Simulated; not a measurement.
# Ni2F6, a composed functional: a self-consistent calculation at fixed positions

Program: an electronic-structure code (development build), plane waves with its own PAW datasets. The cell is a known structure type with other elements put in, at an estimated volume. It was generated, and needn't be a real material.

## Input

Lengths are in Å, energies in eV and positions fractional. Keys for the starting density, mixing and convergence are left out.

```yaml
crystal:
  lattice:
    - [4.80877405, 0.0, 0.0]
    - [-2.40438653, 4.16452331, 0.0]
    - [-2.40438653, 1.3881741, 4.36510533]
  atoms:
    - { symbol: Ni, position: [0.0, 0.0, 0.0] }
    - { symbol: Ni, position: [0.5, 0.5, 0.5] }
    - { symbol: F, position: [0.8838, 0.75, 0.75] }
    - { symbol: F, position: [0.25, 0.3838, 0.75] }
    - { symbol: F, position: [0.6162, 0.1162, 0.75] }
    - { symbol: F, position: [0.1162, 0.25, 0.25] }
    - { symbol: F, position: [0.75, 0.6162, 0.25] }
    - { symbol: F, position: [0.3838, 0.8838, 0.25] }
kpoints:
  mp_grid: { grid: [5, 5, 4], shift: [0.5, 0.5, 0.0] }
magnetization:
  spin_polarized: false
scf:
  occupations: { method: fermi_dirac }
  lower_state_search: "off"
hamiltonian:
  pseudopotentials: { kind: paw }
  xc: { exchange: r2scan, correlation: pbesol }
basis:
  ecutwfc: 500
```

## Result

- Free energy: -16564.8234 eV per cell, -2070.6029 eV per atom (its zero depends on the PAW datasets)
- Energy extrapolated to zero smearing: -16564.7494 eV per cell
- Valence electrons: 78
- k-points at the start of the run: 33
- Spin: not polarised

Electrons near each atom are the smooth valence density's integral over a sphere (radii in Å: Ni 1.38, F 0.96). The spheres may overlap, only waves up to 11 Å⁻¹ are summed, and the values aren't ionic charges.

| Atom | Electrons |
|---|---|
| Ni 1 | 18.42 |
| Ni 2 | 18.42 |
| F 3 | 6.73 |
| F 4 | 6.73 |
| F 5 | 6.73 |
| F 6 | 6.73 |
| F 7 | 6.73 |
| F 8 | 6.73 |

Long-wave Fourier components of the smooth valence density, as its integral over the cell times exp(-iG·r), in electrons:

| h k l | d, Å | Re | Im |
|---|---|---|---|
| 1 0 -1 | 3.514 | 32.1 | 0.00 |
| 0 1 1 | 3.514 | 32.1 | 0.00 |
| 1 -1 0 | 3.514 | 32.1 | 0.00 |
| 0 1 -1 | 2.574 | 21.3 | 0.00 |
| 1 0 1 | 2.574 | 21.3 | 0.00 |
| 1 -1 -2 | 2.574 | 21.3 | 0.00 |
| 1 1 0 | 2.404 | 10.1 | 0.00 |
| 1 -2 -1 | 2.404 | 10.1 | 0.00 |
| 2 -1 -1 | 2.404 | 10.1 | 0.00 |
| 0 0 2 | 2.183 | -3.78 | 0.00 |
| 1 1 1 | 2.106 | -20.9 | 0.00 |
| 1 1 -1 | 2.106 | 20.9 | 0.00 |
| 1 -2 0 | 2.106 | -20.9 | 0.00 |
| 2 -1 0 | 2.106 | 20.9 | 0.00 |

This state isn't known to be the ground state.
